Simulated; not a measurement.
# I2V2O2, PBE +U with spin-orbit coupling: a self-consistent calculation at fixed positions

Program: an electronic-structure code (development build), plane waves with its own PAW datasets. The cell is a known structure type with other elements put in, then strained and with its atoms displaced. It was generated, and needn't be a real material.

## Input

Lengths are in Å, energies in eV and positions fractional. Keys for the starting density, mixing and convergence are left out.

```yaml
crystal:
  lattice:
    - [3.797605, 0.002586, 0.024026]
    - [0.002586, 3.801982, 1.2e-05]
    - [0.055132, 2.8e-05, 8.696734]
  atoms:
    - { symbol: I, position: [0.249049, 0.286386, 0.659519] }
    - { symbol: I, position: [0.733876, 0.760981, 0.363552] }
    - { symbol: V, position: [0.209351, 0.232693, 0.206765], spin: 2, spin_axis: [0.99998, 0.00068, 0.00633] }
    - { symbol: V, position: [0.755636, 0.752359, 0.792569], spin: 2, spin_axis: [0.99998, 0.00068, 0.00633] }
    - { symbol: O, position: [0.744708, 0.26926, 0.988724] }
    - { symbol: O, position: [0.252509, 0.734189, 0.991392] }
kpoints:
  mp_grid: { grid: [5, 5, 2], shift: [0.5, 0.0, 0.0] }
magnetization:
  noncollinear: true
  spin_orbit: true
scf:
  occupations: { method: fermi_dirac, width: 0.0771 }
hamiltonian:
  pseudopotentials: { kind: paw_fr }
  xc: pbe
  hubbard:
    projectors: all-electron-ortho-atomic
    sites: [{ species: V, l: d, u_eff: 6.54 }]
basis:
  ecutwfc: 420
```

## Result

- Free energy: -21982.0816 eV per cell, -3663.6803 eV per atom (its zero depends on the PAW datasets)
- Energy extrapolated to zero smearing: -21982.0670 eV per cell
- Valence electrons: 72
- k-points at the start of the run: 50
- Spin: spinor wavefunctions
- Total spin moment of the cell: about (4.0, 0.0, 0.0) μB

Electrons near each atom are the smooth valence density's integral over a sphere (radii in Å: I 1.40, V 1.40, O 0.95). The spheres may overlap, only waves up to 11 Å⁻¹ are summed, and the values aren't ionic charges. The spin moments are the program's own, under a smooth weight round each atom that overlaps its neighbours', so an atom can show some of a neighbour's spin and they needn't add up to the total.

| Atom | Electrons | Spin moment (x, y, z), μB |
|---|---|---|
| I 1 | 15.23 | -0.02, 0.00, 0.00 |
| I 2 | 15.20 | -0.01, 0.00, 0.00 |
| V 3 | 11.41 | 2.47, 0.01, 0.01 |
| V 4 | 11.52 | 2.44, 0.00, 0.02 |
| O 5 | 5.32 | -0.87, 0.00, 0.00 |
| O 6 | 5.32 | -0.88, 0.00, 0.00 |

Eigenvalues of the Hubbard occupation matrices (spin and orbital together):

- V 3 3d: 0.01 0.02 0.03 0.04 0.06 0.08 0.09 0.99 0.99 0.99
- V 4 3d: 0.02 0.03 0.04 0.05 0.06 0.09 0.10 0.98 0.98 0.99

Long-wave Fourier components of the smooth valence density, as its integral over the cell times exp(-iG·r), in electrons:

| h k l | d, Å | Re | Im |
|---|---|---|---|
| 0 0 1 | 8.696 | -0.73 | 2.13 |
| 0 0 2 | 4.348 | -14.1 | 2.31 |
| 0 1 0 | 3.802 | -1.86 | 0.39 |
| 1 0 0 | 3.797 | 1.37 | 0.26 |
| 1 0 1 | 3.496 | 2.20 | -2.22 |
| 0 1 -1 | 3.484 | -0.58 | 2.28 |
| 0 1 1 | 3.484 | 0.81 | -5.18 |
| 1 0 -1 | 3.464 | 0.17 | -0.23 |
| 0 0 3 | 2.899 | 14.7 | -2.47 |
| 1 0 2 | 2.878 | -28.8 | 0.47 |
| 0 1 -2 | 2.862 | 25.2 | 0.38 |
| 0 1 2 | 2.862 | -27.1 | 4.65 |
| 1 0 -2 | 2.842 | 24.3 | 4.34 |
| 1 1 0 | 2.689 | -24.7 | -0.67 |

This state isn't known to be the ground state.
